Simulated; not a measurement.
# Au2Sc2P2Se8S, PBE: a self-consistent calculation at fixed positions

Program: an electronic-structure code (development build), plane waves with its own PAW datasets. The cell is a crystal's, with a point defect. It was generated, and needn't be a real material.

## Input

Lengths are in Å, energies in eV and positions fractional. Keys for the starting density, mixing and convergence are left out.

```yaml
crystal:
  lattice:
    - [-10.732942, -0.005843, -0.004399]
    - [-0.001529, -5.187426, 3.231109]
    - [0.004234, 5.190595, 3.236194]
  atoms:
    - { symbol: Au, position: [0.498964, 0.569737, 0.584372] }
    - { symbol: Au, position: [0.988126, 0.598957, 0.605523] }
    - { symbol: Sc, position: [0.5011, 0.077498, 0.115997] }
    - { symbol: Sc, position: [0.984933, 0.126614, 0.126522] }
    - { symbol: P, position: [0.251813, 0.414342, 0.836577] }
    - { symbol: P, position: [0.741975, 0.853876, 0.412325] }
    - { symbol: Se, position: [0.756692, 0.911285, 0.781065] }
    - { symbol: Se, position: [0.248926, 0.765899, 0.928366] }
    - { symbol: Se, position: [0.245927, 0.383182, 0.183788] }
    - { symbol: Se, position: [0.75362, 0.208206, 0.45618] }
    - { symbol: Se, position: [0.575441, 0.650907, 0.187377] }
    - { symbol: Se, position: [0.421177, 0.199241, 0.654046] }
    - { symbol: Se, position: [0.916793, 0.666048, 0.218612] }
    - { symbol: Se, position: [0.096822, 0.209548, 0.669705] }
    - { symbol: S, position: [0.701173, 0.375935, 0.930132] }
kpoints:
  mp_grid: { grid: [2, 4, 4], shift: [0.5, 0.5, 0.0] }
magnetization:
  spin_polarized: true
scf:
  occupations: { method: fermi_dirac }
hamiltonian:
  pseudopotentials: { kind: paw }
  xc: pbe
total_charge: 1
basis:
  ecutwfc: 420
```

## Result

- Free energy: -76745.3129 eV per cell, -5116.3542 eV per atom (its zero depends on the PAW datasets)
- Energy extrapolated to zero smearing: -76745.2069 eV per cell
- Valence electrons: 203
- k-points at the start of the run: 16
- Spin: collinear, with every site's spin moment under 0.01 μB

Electrons near each atom are the smooth valence density's integral over a sphere (radii in Å: Au 1.40, Sc 1.40, P 1.39, Se 1.40, S 1.32). The spheres may overlap, only waves up to 11 Å⁻¹ are summed, and the values aren't ionic charges.

| Atom | Electrons |
|---|---|
| Au 1 | 17.68 |
| Au 2 | 17.66 |
| Sc 3 | 9.14 |
| Sc 4 | 9.13 |
| P 5 | 5.67 |
| P 6 | 5.33 |
| Se 7 | 15.11 |
| Se 8 | 15.25 |
| Se 9 | 14.99 |
| Se 10 | 15.18 |
| Se 11 | 15.17 |
| Se 12 | 15.02 |
| Se 13 | 14.98 |
| Se 14 | 15.15 |
| S 15 | 5.29 |

Long-wave Fourier components of the smooth valence density, as its integral over the cell times exp(-iG·r), in electrons:

| h k l | d, Å | Re | Im |
|---|---|---|---|
| 1 0 0 | 10.733 | -1.82 | 6.13 |
| 0 0 1 | 5.491 | -10.2 | 9.66 |
| 0 1 0 | 5.486 | -19.1 | -1.26 |
| 2 0 0 | 5.367 | 10.4 | 1.47 |
| 0 1 -1 | 5.189 | 6.45 | 5.12 |
| 1 0 -1 | 4.891 | -12.1 | -18.4 |
| 1 0 1 | 4.886 | 9.72 | -17.4 |
| 1 -1 0 | 4.885 | 16.6 | 12.2 |
| 1 1 0 | 4.885 | -14.2 | 16.3 |
| 1 1 -1 | 4.674 | 9.39 | -6.96 |
| 1 -1 1 | 4.670 | -2.77 | 1.67 |
| 2 0 -1 | 3.841 | -24.7 | -2.62 |
| 2 -1 0 | 3.837 | -15.1 | -6.01 |
| 2 1 0 | 3.836 | -23.9 | 11.2 |

This state isn't known to be the ground state.
